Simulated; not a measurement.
# Nb4P4S4, r2SCAN +U: a self-consistent calculation at fixed positions

Program: an electronic-structure code (development build), plane waves with its own PAW datasets. The cell is strained, with displaced atoms. It was generated, and needn't be a real material.

## Input

Lengths are in Å, energies in eV and positions fractional. Keys for the starting density, mixing and convergence are left out.

```yaml
crystal:
  lattice:
    - [-0.067993, -0.087342, 4.713847]
    - [7.30715, 0.238036, -0.098946]
    - [2.066418, 6.139436, -2.491462]
  atoms:
    - { symbol: Nb, position: [0.624627, 0.436934, 0.238815] }
    - { symbol: Nb, position: [0.620395, 0.936899, 0.249502] }
    - { symbol: Nb, position: [0.367087, 0.062349, 0.75531] }
    - { symbol: Nb, position: [0.373568, 0.56387, 0.758957] }
    - { symbol: P, position: [0.235114, 0.248288, 0.995647] }
    - { symbol: P, position: [0.235364, 0.75575, 0.006195] }
    - { symbol: P, position: [0.768468, 0.250023, 0.000457] }
    - { symbol: P, position: [0.756688, 0.74664, 0.996436] }
    - { symbol: S, position: [0.216576, 0.389988, 0.429275] }
    - { symbol: S, position: [0.217137, 0.898748, 0.419998] }
    - { symbol: S, position: [0.79276, 0.119321, 0.570587] }
    - { symbol: S, position: [0.803466, 0.607722, 0.575589] }
kpoints:
  mp_grid: { grid: [4, 3, 3], shift: [0.0, 0.5, 0.5] }
magnetization:
  spin_polarized: false
scf:
  occupations: { method: fermi_dirac }
  lower_state_search: "off"
hamiltonian:
  pseudopotentials: { kind: paw }
  xc: r2scan
  hubbard:
    projectors: all-electron-ortho-atomic
    sites: [{ species: Nb, l: d, u_eff: 2.89 }]
basis:
  ecutwfc: 500
```

## Result

- Free energy: -24911.6518 eV per cell, -2075.9710 eV per atom (its zero depends on the PAW datasets)
- Energy extrapolated to zero smearing: -24911.5954 eV per cell
- Valence electrons: 96
- k-points at the start of the run: 19
- Spin: not polarised

Electrons near each atom are the smooth valence density's integral over a sphere (radii in Å: Nb 1.40, P 1.39, S 1.32). The spheres may overlap, only waves up to 11 Å⁻¹ are summed, and the values aren't ionic charges.

| Atom | Electrons |
|---|---|
| Nb 1 | 11.25 |
| Nb 2 | 11.23 |
| Nb 3 | 11.24 |
| Nb 4 | 11.25 |
| P 5 | 4.87 |
| P 6 | 4.85 |
| P 7 | 4.83 |
| P 8 | 4.86 |
| S 9 | 5.44 |
| S 10 | 5.45 |
| S 11 | 5.47 |
| S 12 | 5.46 |

Eigenvalues of the Hubbard occupation matrices (for one spin):

- Nb 1 4d: 0.30 0.33 0.36 0.43 0.57
- Nb 2 4d: 0.30 0.34 0.36 0.42 0.57
- Nb 3 4d: 0.30 0.34 0.37 0.43 0.55
- Nb 4 4d: 0.30 0.32 0.36 0.42 0.58

Long-wave Fourier components of the smooth valence density, as the integral over the cell of the density times exp(-iG·r), in electrons:

| h k l | d, Å | Re | Im |
|---|---|---|---|
| 0 1 0 | 6.856 | 0.06 | -0.41 |
| 0 0 1 | 6.024 | -0.26 | -0.09 |
| 0 1 1 | 5.585 | -0.50 | -0.09 |
| 1 0 -1 | 4.440 | -23.0 | -0.90 |
| 1 0 0 | 4.335 | -20.7 | -0.78 |
| 1 -1 -1 | 3.994 | 0.60 | -0.80 |
| 0 1 -1 | 3.904 | -0.67 | 0.63 |
| 1 1 0 | 3.864 | -0.05 | -1.19 |
| 0 2 1 | 3.555 | 17.5 | -0.25 |
| 1 1 -1 | 3.508 | 0.74 | -0.29 |
| 1 -1 0 | 3.493 | -0.21 | -0.41 |
| 0 2 0 | 3.428 | 14.9 | -0.10 |
| 0 1 2 | 3.195 | -0.64 | 0.49 |
| 1 -1 -2 | 3.185 | 1.15 | -0.05 |

This state isn't known to be the ground state.
